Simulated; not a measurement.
# Co2, PBE: a self-consistent calculation at fixed positions

Program: an electronic-structure code (development build), plane waves with its own PAW datasets. The cell is a known structure type with other elements put in, at an estimated volume. It was generated, and needn't be a real material.

## Input

Lengths are in Å, energies in eV and positions fractional. Keys for the starting density, mixing and convergence are left out.

```yaml
crystal:
  lattice:
    - [2.47834132, 0.0272962, 0.02978291]
    - [-0.14550172, 2.44817889, 0.04999473]
    - [0.02818452, -0.03663627, 3.43232028]
  atoms:
    - { symbol: Co, position: [0.978233644, 0.003258996, 0.977492698], spin: 2.37, spin_axis: [-0.51339, -0.75376, -0.41022] }
    - { symbol: Co, position: [0.51010394, 0.503108161, 0.498279319], spin: 2.37, spin_axis: [-0.11557, 0.2142, 0.96993] }
kpoints:
  mp_grid: { grid: [7, 7, 5], shift: [0.0, 0.0, 0.5] }
magnetization:
  noncollinear: true
  spin_orbit: false
scf:
  occupations: { method: gaussian, width: 0.0516 }
hamiltonian:
  pseudopotentials: { kind: paw }
  xc: pbe
basis:
  ecutwfc: 420
```

## Result

The moments were held by a constraint that the input above leaves out: spin_locking {"lock_directions": true}.

- Free energy: -10251.8722 eV per cell, -5125.9361 eV per atom (its zero depends on the PAW datasets)
- Energy extrapolated to zero smearing: -10251.8699 eV per cell
- Valence electrons: 34
- k-points at the start of the run: 123
- Spin: spinor wavefunctions, with every site's spin moment under 0.01 μB

Electrons near each atom are the smooth valence density's integral over a sphere (radii in Å: Co 1.39). The spheres may overlap, only waves up to 11 Å⁻¹ are summed, and the values aren't ionic charges.

| Atom | Electrons |
|---|---|
| Co 1 | 17.26 |
| Co 2 | 17.26 |

Long-wave Fourier components of the smooth valence density, as its integral over the cell times exp(-iG·r), in electrons:

| h k l | d, Å | Re | Im |
|---|---|---|---|
| 0 0 1 | 3.432 | -0.13 | 1.75 |
| 1 0 0 | 2.475 | -0.08 | 2.25 |
| 1 0 1 | 2.027 | 18.9 | 2.14 |
| 0 1 1 | 2.004 | 19.0 | 1.07 |
| 1 0 -1 | 1.988 | 18.9 | -0.75 |
| 0 1 -1 | 1.984 | 18.8 | -1.81 |
| 1 -1 0 | 1.785 | 17.0 | 0.97 |
| 0 0 2 | 1.716 | 16.1 | 2.47 |
| 1 1 0 | 1.701 | 16.2 | 0.27 |
| 1 -1 1 | 1.588 | -0.33 | 2.48 |
| 1 -1 -1 | 1.579 | 0.01 | 0.53 |
| 1 1 1 | 1.537 | -0.22 | 2.37 |
| 1 1 -1 | 1.511 | 0.03 | 0.49 |
| 1 0 2 | 1.424 | -0.56 | 2.95 |
